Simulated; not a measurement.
# O5Dy, PBE: a self-consistent calculation at fixed positions

Program: an electronic-structure code (development build), plane waves with its own PAW datasets. The cell is a known structure type with other elements put in, at an estimated volume. It was generated, and needn't be a real material.

## Input

Lengths are in Å, energies in eV and positions fractional. Keys for the starting density, mixing and convergence are left out.

```yaml
crystal:
  lattice:
    - [2.258517, 3.911862, 0.0]
    - [-2.258517, 3.911862, 0.0]
    - [0.0, 0.0, 3.779559]
  atoms:
    - { symbol: O, position: [0.3333, 0.3334, 0.0] }
    - { symbol: O, position: [0.6666, 0.6667, 0.0] }
    - { symbol: O, position: [0.5, 0.5, 0.5] }
    - { symbol: O, position: [0.5, 0.0, 0.5] }
    - { symbol: O, position: [0.0, 0.5, 0.5] }
    - { symbol: Dy, position: [0.0, 0.0, 0.0] }
kpoints:
  mp_grid: { grid: [5, 5, 5], shift: [0.0, 0.0, 0.5] }
magnetization:
  spin_polarized: false
scf:
  occupations: { method: fermi_dirac }
  lower_state_search: "off"
hamiltonian:
  pseudopotentials: { kind: paw }
  xc: pbe
total_charge: 1
basis:
  ecutwfc: 420
```

## Result

- Free energy: -13432.9503 eV per cell, -2238.8251 eV per atom (its zero depends on the PAW datasets)
- Energy extrapolated to zero smearing: -13432.5197 eV per cell
- Valence electrons: 49
- k-points at the start of the run: 27
- Spin: not polarised

Electrons near each atom are the smooth valence density's integral over a sphere (radii in Å: O 0.95, Dy 1.40). The spheres may overlap, only waves up to 11 Å⁻¹ are summed, and the values aren't ionic charges.

| Atom | Electrons |
|---|---|
| O 1 | 5.20 |
| O 2 | 5.20 |
| O 3 | 5.11 |
| O 4 | 5.11 |
| O 5 | 5.11 |
| Dy 6 | 17.39 |

Long-wave Fourier components of the smooth valence density, as its integral over the cell times exp(-iG·r), in electrons:

| h k l | d, Å | Re | Im |
|---|---|---|---|
| 1 0 0 | 3.912 | 4.78 | 0.00 |
| 0 1 0 | 3.912 | 4.78 | 0.00 |
| 1 1 0 | 3.912 | 4.78 | 0.00 |
| 0 0 1 | 3.780 | 9.81 | 0.00 |
| 0 1 1 | 2.718 | 11.6 | 0.00 |
| 0 1 -1 | 2.718 | 11.6 | 0.00 |
| 1 0 1 | 2.718 | 11.6 | 0.00 |
| 1 0 -1 | 2.718 | 11.6 | 0.00 |
| 1 1 1 | 2.718 | 11.6 | 0.00 |
| 1 1 -1 | 2.718 | 11.6 | 0.00 |
| 1 -1 0 | 2.259 | 13.0 | 0.00 |
| 2 1 0 | 2.259 | 13.0 | 0.00 |
| 1 2 0 | 2.259 | 13.0 | 0.00 |
| 2 0 0 | 1.956 | 13.9 | 0.00 |

This state isn't known to be the ground state.
